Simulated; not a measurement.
# LaP, PBEsol: a self-consistent calculation at fixed positions

Program: an electronic-structure code (development build), plane waves with its own PAW datasets. The cell is a known structure type with other elements put in, at an estimated volume. It was generated, and needn't be a real material.

## Input

Lengths are in Å, energies in eV and positions fractional. Keys for the starting density, mixing and convergence are left out.

```yaml
crystal:
  lattice:
    - [0.0, 2.998194, 2.998194]
    - [2.998194, 0.0, 2.998194]
    - [2.998194, 2.998194, 0.0]
  atoms:
    - { symbol: La, position: [0.0, 0.0, 0.0] }
    - { symbol: P, position: [0.5, 0.5, 0.5] }
kpoints:
  mp_grid: { grid: [5, 5, 5], shift: [0.0, 0.0, 0.0] }
magnetization:
  spin_polarized: false
scf:
  occupations: { method: fermi_dirac, width: 0.0137 }
  lower_state_search: "off"
hamiltonian:
  pseudopotentials: { kind: paw }
  xc: pbesol
basis:
  ecutwfc: 420
```

## Result

- Free energy: -6904.4084 eV per cell, -3452.2042 eV per atom (its zero depends on the PAW datasets)
- Energy extrapolated to zero smearing: -6904.4080 eV per cell
- Valence electrons: 16
- k-points at the start of the run: 10
- Spin: not polarised

Electrons near each atom are the smooth valence density's integral over a sphere (radii in Å: La 1.40, P 1.39). The spheres may overlap, only waves up to 11 Å⁻¹ are summed, and the values aren't ionic charges.

| Atom | Electrons |
|---|---|
| La 1 | 8.20 |
| P 2 | 4.52 |

Long-wave Fourier components of the smooth valence density, as its integral over the cell times exp(-iG·r), in electrons:

| h k l | d, Å | Re | Im |
|---|---|---|---|
| 0 0 1 | 3.462 | 2.55 | 0.00 |
| 0 1 0 | 3.462 | 2.55 | 0.00 |
| 1 0 0 | 3.462 | 2.55 | 0.00 |
| 1 1 1 | 3.462 | 2.55 | 0.00 |
| 0 1 1 | 2.998 | 5.82 | 0.00 |
| 1 0 1 | 2.998 | 5.82 | 0.00 |
| 1 1 0 | 2.998 | 5.82 | 0.00 |
| 0 1 -1 | 2.120 | 2.20 | 0.00 |
| 1 0 -1 | 2.120 | 2.20 | 0.00 |
| 1 1 2 | 2.120 | 2.20 | 0.00 |
| 1 2 1 | 2.120 | 2.20 | 0.00 |
| 1 -1 0 | 2.120 | 2.20 | 0.00 |
| 2 1 1 | 2.120 | 2.20 | 0.00 |
| 0 1 2 | 1.808 | 0.91 | 0.00 |

This state isn't known to be the ground state.
